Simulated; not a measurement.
# Na2FeYF6, PBE +U: a self-consistent calculation at fixed positions

Program: an electronic-structure code (development build), plane waves with its own PAW datasets. The cell is a crystal's, with a point defect. It was generated, and needn't be a real material.

## Input

Lengths are in Å, energies in eV and positions fractional. Keys for the starting density, mixing and convergence are left out.

```yaml
crystal:
  lattice:
    - [3.330028, -0.028485, -0.048048]
    - [1.711352, -5.175847, -0.089936]
    - [0.114216, -0.096314, -7.801671]
  atoms:
    - { symbol: Na, position: [0.749656, 0.519544, 0.747087] }
    - { symbol: Na, position: [0.25295, 0.472109, 0.236795] }
    - { symbol: Fe, position: [0.011127, 0.995214, 0.981834], spin: 1.2 }
    - { symbol: "Y", position: [0.959434, 0.961116, 0.507787] }
    - { symbol: F, position: [0.024885, 0.896267, 0.742499] }
    - { symbol: F, position: [0.963962, 0.126331, 0.253144] }
    - { symbol: F, position: [0.625678, 0.746034, 0.056263] }
    - { symbol: F, position: [0.338453, 0.247931, 0.565041] }
    - { symbol: F, position: [0.399424, 0.230548, 0.955722] }
    - { symbol: F, position: [0.670392, 0.708103, 0.489366] }
kpoints:
  mp_grid: { grid: [6, 4, 3], shift: [0.5, 0.5, 0.5] }
magnetization:
  spin_polarized: true
scf:
  occupations: { method: fermi_dirac }
hamiltonian:
  pseudopotentials: { kind: paw }
  xc: pbe
  hubbard:
    projectors: atomic
    sites: [{ species: Fe, l: d, u_eff: 2.92 }]
    double_counting: amf
basis:
  ecutwfc: 420
```

## Result

- Free energy: -16161.2571 eV per cell, -1616.1257 eV per atom (its zero depends on the PAW datasets)
- Energy extrapolated to zero smearing: -16161.2122 eV per cell
- Valence electrons: 87
- k-points at the start of the run: 36
- Spin: collinear
- Total spin moment of the cell: about 0.5 μB

Electrons near each atom are the smooth valence density's integral over a sphere (radii in Å: Na 1.40, Fe 1.40, Y 1.40, F 0.96). The spheres may overlap, only waves up to 11 Å⁻¹ are summed, and the values aren't ionic charges. The spin moments are the program's own, from other spheres that don't overlap.

| Atom | Electrons | Spin moment, μB |
|---|---|---|
| Na 1 | 8.29 | 0.00 |
| Na 2 | 8.24 | 0.00 |
| Fe 3 | 15.51 | 0.41 |
| Y 4 | 9.70 | 0.00 |
| F 5 | 6.86 | 0.00 |
| F 6 | 6.73 | 0.00 |
| F 7 | 6.68 | 0.01 |
| F 8 | 6.73 | 0.00 |
| F 9 | 6.71 | 0.00 |
| F 10 | 6.81 | 0.00 |

Eigenvalues of the Hubbard occupation matrices (spin up; spin down):

- Fe 3 3d: 0.09 0.54 0.98 0.99 1.00; 0.09 0.11 0.98 0.99 0.99

Long-wave Fourier components of the smooth valence density, as its integral over the cell times exp(-iG·r), in electrons:

| h k l | d, Å | Re | Im |
|---|---|---|---|
| 0 0 1 | 7.797 | 5.59 | 3.89 |
| 0 1 0 | 5.160 | 15.1 | 0.99 |
| 0 1 1 | 4.353 | 3.66 | 0.83 |
| 0 1 -1 | 4.255 | 11.2 | -4.63 |
| 0 0 2 | 3.899 | 12.8 | -4.00 |
| 1 1 0 | 3.184 | 7.79 | 0.91 |
| 1 0 0 | 3.152 | 13.8 | 1.81 |
| 0 1 2 | 3.148 | 23.0 | 7.18 |
| 0 1 -2 | 3.074 | 18.2 | 0.31 |
| 1 1 1 | 2.984 | 11.0 | -0.48 |
| 1 0 1 | 2.943 | -3.55 | -1.90 |
| 1 1 -1 | 2.912 | 3.64 | -1.63 |
| 1 0 -1 | 2.903 | 9.83 | -3.53 |
| 0 0 3 | 2.599 | 4.45 | 7.22 |

A later search on this cell and these settings reached a state 1.3 meV per atom lower, so the state above isn't the ground state.
